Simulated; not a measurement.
# Mn8Ti4, PBEsol: a self-consistent calculation at fixed positions

Program: an electronic-structure code (development build), plane waves with its own PAW datasets. The cell is strained, with displaced atoms. It was generated, and needn't be a real material.

## Input

Lengths are in Å, energies in eV and positions fractional. Keys for the starting density, mixing and convergence are left out.

```yaml
crystal:
  lattice:
    - [2.463038, 4.057341, -0.008908]
    - [-2.45986, 4.055506, 0.009757]
    - [-0.030656, 0.000805, 8.172526]
  atoms:
    - { symbol: Mn, position: [0.007638, 0.993018, 0.995314] }
    - { symbol: Mn, position: [0.003582, 0.998994, 0.496757] }
    - { symbol: Mn, position: [0.828258, 0.830223, 0.253719] }
    - { symbol: Mn, position: [0.17663, 0.651571, 0.741474] }
    - { symbol: Mn, position: [0.34263, 0.829794, 0.249032] }
    - { symbol: Mn, position: [0.176699, 0.175499, 0.756144] }
    - { symbol: Mn, position: [0.835498, 0.339991, 0.248018] }
    - { symbol: Mn, position: [0.667505, 0.164746, 0.746885] }
    - { symbol: Ti, position: [0.348685, 0.317162, 0.067819] }
    - { symbol: Ti, position: [0.678939, 0.662124, 0.566001] }
    - { symbol: Ti, position: [0.334346, 0.337014, 0.432652] }
    - { symbol: Ti, position: [0.663787, 0.674435, 0.939743] }
kpoints:
  mp_grid: { grid: [4, 4, 3], shift: [0.0, 0.0, 0.5] }
magnetization:
  spin_polarized: false
scf:
  occupations: { method: cold, width: 0.266 }
  lower_state_search: "off"
hamiltonian:
  pseudopotentials: { kind: paw }
  xc: pbesol
basis:
  ecutwfc: 420
```

## Result

- Free energy: -40848.1010 eV per cell, -3404.0084 eV per atom (its zero depends on the PAW datasets)
- Energy extrapolated to zero smearing: -40848.0593 eV per cell
- Valence electrons: 168
- k-points at the start of the run: 26
- Spin: not polarised

Electrons near each atom are the smooth valence density's integral over a sphere (radii in Å: Mn 1.40, Ti 1.40). The spheres may overlap, only waves up to 11 Å⁻¹ are summed, and the values aren't ionic charges.

| Atom | Electrons |
|---|---|
| Mn 1 | 14.88 |
| Mn 2 | 14.90 |
| Mn 3 | 15.06 |
| Mn 4 | 15.00 |
| Mn 5 | 15.00 |
| Mn 6 | 15.05 |
| Mn 7 | 14.99 |
| Mn 8 | 14.99 |
| Ti 9 | 10.89 |
| Ti 10 | 10.88 |
| Ti 11 | 10.89 |
| Ti 12 | 10.87 |

Long-wave Fourier components of the smooth valence density, as its integral over the cell times exp(-iG·r), in electrons:

| h k l | d, Å | Re | Im |
|---|---|---|---|
| 0 0 1 | 8.172 | -0.42 | -0.47 |
| 1 0 0 | 4.210 | 16.3 | -0.34 |
| 0 1 0 | 4.207 | 17.2 | 0.02 |
| 0 0 2 | 4.086 | -24.2 | -0.01 |
| 1 1 0 | 4.056 | 15.0 | 0.39 |
| 1 0 -1 | 3.752 | -11.1 | -0.72 |
| 0 1 1 | 3.751 | 11.3 | -1.03 |
| 1 0 1 | 3.733 | 8.38 | -0.04 |
| 0 1 -1 | 3.731 | -8.10 | -0.21 |
| 1 1 1 | 3.634 | -11.0 | -1.78 |
| 1 1 -1 | 3.633 | 9.79 | -1.62 |
| 1 0 -2 | 2.942 | 1.63 | -1.15 |
| 0 1 2 | 2.941 | 3.46 | 3.32 |
| 1 0 2 | 2.923 | 2.83 | 1.71 |

This state isn't known to be the ground state.
